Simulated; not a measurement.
# C8Sc2H4, r2SCAN: a self-consistent calculation at fixed positions

Program: an electronic-structure code (development build), plane waves with its own PAW datasets. The cell is a stack of two films. It was generated, and needn't be a real material.

## Input

Lengths are in Å, energies in eV and positions fractional. Keys for the starting density, mixing and convergence are left out.

```yaml
crystal:
  lattice:
    - [3.230175, 0.016739, -0.020929]
    - [1.629583, 2.807124, 0.019649]
    - [-0.073104, 0.12146, 11.372585]
  atoms:
    - { symbol: C, position: [0.17374, 0.604994, 0.042404] }
    - { symbol: C, position: [0.519433, 0.852233, 0.243327] }
    - { symbol: C, position: [0.698218, 0.57943, 0.044168] }
    - { symbol: C, position: [0.060991, 0.856924, 0.242492] }
    - { symbol: C, position: [0.399455, 0.71391, 0.132381] }
    - { symbol: C, position: [0.749547, 0.011505, 0.33243] }
    - { symbol: C, position: [0.223492, 0.023051, 0.053491] }
    - { symbol: C, position: [0.583041, 0.363591, 0.244682] }
    - { symbol: Sc, position: [0.225789, 0.31372, 0.576644] }
    - { symbol: Sc, position: [0.512842, 0.654737, 0.826531] }
    - { symbol: H, position: [0.472385, 0.675101, 0.62835] }
    - { symbol: H, position: [0.888081, 0.964184, 0.912521] }
    - { symbol: H, position: [0.879886, 0.969773, 0.485901] }
    - { symbol: H, position: [0.19391, 0.316336, 0.767779] }
kpoints:
  mp_grid: { grid: [6, 6, 2], shift: [0.0, 0.5, 0.5] }
magnetization:
  spin_polarized: false
scf:
  occupations: { method: fermi_dirac }
  lower_state_search: "off"
hamiltonian:
  pseudopotentials: { kind: paw }
  xc: r2scan
basis:
  ecutwfc: 500
```

## Result

- Free energy: -6331.9646 eV per cell, -452.2832 eV per atom (its zero depends on the PAW datasets)
- Energy extrapolated to zero smearing: -6331.9120 eV per cell
- Valence electrons: 58
- k-points at the start of the run: 36
- Spin: not polarised

Electrons near each atom are the smooth valence density's integral over a sphere (radii in Å: C 1.06, Sc 1.40, H 0.66). The spheres may overlap, only waves up to 11 Å⁻¹ are summed, and the values aren't ionic charges.

| Atom | Electrons |
|---|---|
| C 1 | 4.85 |
| C 2 | 5.20 |
| C 3 | 5.02 |
| C 4 | 5.22 |
| C 5 | 6.35 |
| C 6 | 4.88 |
| C 7 | 5.28 |
| C 8 | 5.10 |
| Sc 9 | 9.67 |
| Sc 10 | 9.69 |
| H 11 | 0.76 |
| H 12 | 0.70 |
| H 13 | 0.66 |
| H 14 | 0.74 |

Long-wave Fourier components of the smooth valence density, as its integral over the cell times exp(-iG·r), in electrons:

| h k l | d, Å | Re | Im |
|---|---|---|---|
| 0 0 1 | 11.370 | 7.03 | -4.75 |
| 0 0 2 | 5.685 | -3.39 | -6.64 |
| 0 0 3 | 3.790 | -3.85 | 7.18 |
| 0 0 4 | 2.842 | 1.52 | -17.5 |
| 1 1 0 | 2.810 | 2.14 | -4.30 |
| 0 1 0 | 2.798 | -3.27 | 5.56 |
| 1 0 0 | 2.785 | -7.52 | -5.69 |
| 0 1 1 | 2.731 | -0.12 | 3.34 |
| 1 1 -1 | 2.728 | 2.91 | -3.39 |
| 1 1 1 | 2.728 | 11.1 | -11.1 |
| 1 0 -1 | 2.719 | -7.09 | 3.10 |
| 0 1 -1 | 2.704 | -4.09 | 16.1 |
| 1 0 1 | 2.691 | -0.11 | -0.11 |
| 0 1 2 | 2.532 | -5.58 | -2.24 |

This state isn't known to be the ground state.
